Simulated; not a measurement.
# CeV3B, PBE0: a self-consistent calculation at fixed positions

Program: an electronic-structure code (development build), plane waves with its own PAW datasets. The cell is a known structure type with other elements put in, at an estimated volume. It was generated, and needn't be a real material.

## Input

Lengths are in Å, energies in eV and positions fractional. Keys for the starting density, mixing and convergence are left out.

```yaml
crystal:
  lattice:
    - [4.223435, 0.0, 0.0]
    - [0.0, 4.223435, 0.0]
    - [0.0, 0.0, 4.223435]
  atoms:
    - { symbol: Ce, position: [0.0, 0.0, 0.0], spin: 1.0 }
    - { symbol: V, position: [0.0, 0.5, 0.5], spin: -2.0 }
    - { symbol: V, position: [0.5, 0.0, 0.5], spin: 2.0 }
    - { symbol: V, position: [0.5, 0.5, 0.0], spin: -2.0 }
    - { symbol: B, position: [0.5, 0.5, 0.5] }
kpoints:
  mp_grid: { grid: [4, 4, 4], shift: [0, 0, 0] }
magnetization:
  spin_polarized: true
scf:
  occupations: { method: gaussian, width: 0.0305 }
hamiltonian:
  pseudopotentials: { kind: paw }
  xc: pbe0
basis:
  ecutwfc: 420
```

## Result

- Free energy: -15466.7233 eV per cell, -3093.3447 eV per atom (its zero depends on the PAW datasets)
- Energy extrapolated to zero smearing: -15466.7233 eV per cell
- Valence electrons: 54
- k-points at the start of the run: 18
- Spin: collinear
- Total spin moment of the cell: about -2.5 μB

Electrons near each atom are the smooth valence density's integral over a sphere (radii in Å: Ce 1.40, V 1.40, B 1.15). The spheres may overlap, only waves up to 11 Å⁻¹ are summed, and the values aren't ionic charges. The spin moments are the program's own, from other spheres that don't overlap.

| Atom | Electrons | Spin moment, μB |
|---|---|---|
| Ce 1 | 9.48 | -0.18 |
| V 2 | 12.42 | -1.72 |
| V 3 | 12.44 | 1.81 |
| V 4 | 12.43 | -1.75 |
| B 5 | 3.27 | 0.05 |

Long-wave Fourier components of the smooth valence density, as its integral over the cell times exp(-iG·r), in electrons:

| h k l | d, Å | Re | Im |
|---|---|---|---|
| 0 0 1 | 4.223 | -5.20 | 0.00 |
| 0 1 0 | 4.223 | -5.16 | 0.00 |
| 1 0 0 | 4.223 | -5.22 | 0.00 |
| 0 1 1 | 2.986 | -2.48 | 0.00 |
| 0 1 -1 | 2.986 | -2.48 | 0.00 |
| 1 0 1 | 2.986 | -2.48 | 0.00 |
| 1 0 -1 | 2.986 | -2.48 | 0.00 |
| 1 1 0 | 2.986 | -2.47 | 0.00 |
| 1 -1 0 | 2.986 | -2.47 | 0.00 |
| 1 1 1 | 2.438 | 22.7 | 0.00 |
| 1 1 -1 | 2.438 | 22.8 | 0.00 |
| 1 -1 1 | 2.438 | 22.8 | 0.00 |
| 1 -1 -1 | 2.438 | 22.7 | 0.00 |
| 0 0 2 | 2.112 | 20.5 | 0.00 |

A later search on this cell and these settings reached a lower state, so the state above isn't the ground state. A hybrid can settle in a wrong state on a partly filled d or f shell, so these values are doubtful.
